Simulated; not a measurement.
# Au2Ti2, r2SCAN +U with spin-orbit coupling: a self-consistent calculation at fixed positions

Program: an electronic-structure code (development build), plane waves with its own PAW datasets. The cell is a known structure type with other elements put in, at an estimated volume. It was generated, and needn't be a real material.

## Input

Lengths are in Å, energies in eV and positions fractional. Keys for the starting density, mixing and convergence are left out.

```yaml
crystal:
  lattice:
    - [5.07997, 0.0, 0.0]
    - [0.0, 4.491717, 0.0]
    - [-0.428944, 0.0, 3.139522]
  atoms:
    - { symbol: Au, position: [0.6752, 0.25, 0.0372] }
    - { symbol: Au, position: [0.3248, 0.75, 0.9628] }
    - { symbol: Ti, position: [0.2164, 0.25, 0.4176] }
    - { symbol: Ti, position: [0.7836, 0.75, 0.5824] }
kpoints:
  mp_grid: { grid: [4, 4, 6], shift: [0.5, 0.0, 0.0] }
magnetization:
  noncollinear: true
  spin_orbit: true
scf:
  occupations: { method: fermi_dirac }
hamiltonian:
  pseudopotentials: { kind: paw_fr }
  xc: r2scan
  hubbard:
    projectors: all-electron-ortho-atomic
    sites: [{ species: Ti, l: d, u_eff: 6.1 }]
basis:
  ecutwfc: 500
```

## Result

- Free energy: -31276.3102 eV per cell, -7819.0776 eV per atom (its zero depends on the PAW datasets)
- Energy extrapolated to zero smearing: -31276.2888 eV per cell
- Valence electrons: 62
- k-points at the start of the run: 36
- Spin: spinor wavefunctions, with every site's spin moment under 0.01 μB

Electrons near each atom are the smooth valence density's integral over a sphere (radii in Å: Au 1.40, Ti 1.40). The spheres may overlap, only waves up to 11 Å⁻¹ are summed, and the values aren't ionic charges.

| Atom | Electrons |
|---|---|
| Au 1 | 18.12 |
| Au 2 | 18.12 |
| Ti 3 | 10.69 |
| Ti 4 | 10.69 |

Eigenvalues of the Hubbard occupation matrices (spin and orbital together):

- Ti 3 3d: 0.05 0.05 0.06 0.06 0.10 0.10 0.19 0.19 0.90 0.90
- Ti 4 3d: 0.05 0.05 0.06 0.06 0.10 0.10 0.19 0.19 0.90 0.90

Long-wave Fourier components of the smooth valence density, as the integral over the cell of the density times exp(-iG·r), in electrons:

| h k l | d, Å | Re | Im |
|---|---|---|---|
| 1 0 0 | 5.033 | -10.3 | 0.00 |
| 1 1 0 | 3.351 | 7.60 | 0.00 |
| 1 -1 0 | 3.351 | -7.60 | 0.00 |
| 0 0 1 | 3.139 | 10.8 | 0.00 |
| 1 0 -1 | 2.842 | -10.2 | 0.00 |
| 0 1 1 | 2.573 | -11.0 | 0.00 |
| 0 1 -1 | 2.573 | 11.0 | 0.00 |
| 2 0 0 | 2.517 | -22.9 | 0.00 |
| 1 0 1 | 2.515 | -12.7 | 0.00 |
| 1 1 -1 | 2.402 | 25.4 | 0.00 |
| 1 -1 -1 | 2.402 | -25.4 | 0.00 |
| 0 2 0 | 2.246 | -27.8 | 0.00 |
| 2 1 0 | 2.196 | -17.5 | 0.00 |
| 2 -1 0 | 2.196 | 17.5 | 0.00 |

A later search on this cell and these settings reached a lower state, so the state above isn't the ground state.
